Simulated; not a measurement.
# Tl2Ba3Cl2O5, a composed functional: a self-consistent calculation at fixed positions

Program: an electronic-structure code (development build), plane waves with its own PAW datasets. The cell is disordered. It was generated, and needn't be a real material.

## Input

Lengths are in Å, energies in eV and positions fractional. Keys for the starting density, mixing and convergence are left out.

```yaml
crystal:
  lattice:
    - [5.789761, 0.28012, -0.310872]
    - [-0.554423, 6.520229, 4.459913]
    - [-0.42692, -1.306799, 5.741278]
  atoms:
    - { symbol: Tl, position: [0.858235, 0.119134, 0.456227] }
    - { symbol: Tl, position: [0.830658, 0.309958, 0.911147] }
    - { symbol: Ba, position: [0.209792, 0.937127, 0.078917] }
    - { symbol: Ba, position: [0.55496, 0.68851, 0.811202] }
    - { symbol: Ba, position: [0.36563, 0.332069, 0.379872] }
    - { symbol: Cl, position: [0.268068, 0.346932, 0.859351] }
    - { symbol: Cl, position: [0.769367, 0.837821, 0.333619] }
    - { symbol: O, position: [0.813569, 0.463604, 0.275399] }
    - { symbol: O, position: [0.231312, 0.961825, 0.543057] }
    - { symbol: O, position: [0.749157, 0.008742, 0.857771] }
    - { symbol: O, position: [0.039942, 0.49876, 0.540663] }
    - { symbol: O, position: [0.040599, 0.707824, 0.826677] }
kpoints:
  mp_grid: { grid: [3, 3, 4], shift: [0.0, 0.5, 0.0] }
magnetization:
  spin_polarized: false
scf:
  occupations: { method: fermi_dirac, width: 0.0893 }
  lower_state_search: "off"
hamiltonian:
  pseudopotentials: { kind: paw }
  xc: { exchange: r2scan, correlation: pbesol }
basis:
  ecutwfc: 500
```

## Result

- Free energy: -45892.0075 eV per cell, -3824.3340 eV per atom (its zero depends on the PAW datasets)
- Energy extrapolated to zero smearing: -45891.9004 eV per cell
- Valence electrons: 100
- k-points at the start of the run: 19
- Spin: not polarised

Electrons near each atom are the smooth valence density's integral over a sphere (radii in Å: Tl 1.40, Ba 1.40, Cl 1.28, O 0.95). The spheres may overlap, only waves up to 11 Å⁻¹ are summed, and the values aren't ionic charges.

| Atom | Electrons |
|---|---|
| Tl 1 | 11.28 |
| Tl 2 | 11.28 |
| Ba 3 | 7.34 |
| Ba 4 | 7.36 |
| Ba 5 | 7.37 |
| Cl 6 | 6.39 |
| Cl 7 | 6.28 |
| O 8 | 5.42 |
| O 9 | 5.50 |
| O 10 | 5.52 |
| O 11 | 5.37 |
| O 12 | 5.40 |

Long-wave Fourier components of the smooth valence density, as its integral over the cell times exp(-iG·r), in electrons:

| h k l | d, Å | Re | Im |
|---|---|---|---|
| 0 1 0 | 7.355 | 2.94 | -9.19 |
| 1 0 0 | 5.752 | 16.3 | 10.5 |
| 0 0 1 | 5.443 | -2.40 | 7.42 |
| 0 1 1 | 5.428 | -7.32 | -0.29 |
| 1 -1 0 | 4.555 | -4.11 | 4.77 |
| 1 1 0 | 4.506 | 5.25 | -2.45 |
| 1 -1 -1 | 4.230 | 3.26 | 2.05 |
| 1 0 -1 | 4.217 | -6.39 | 0.97 |
| 0 1 -1 | 3.765 | -0.14 | 3.91 |
| 0 2 1 | 3.751 | -4.20 | 0.22 |
| 1 0 1 | 3.733 | -1.27 | 3.00 |
| 1 1 1 | 3.715 | 0.28 | -3.48 |
| 0 2 0 | 3.678 | 3.10 | 11.2 |
| 1 -2 -1 | 3.288 | -6.56 | -0.55 |

This state isn't known to be the ground state.
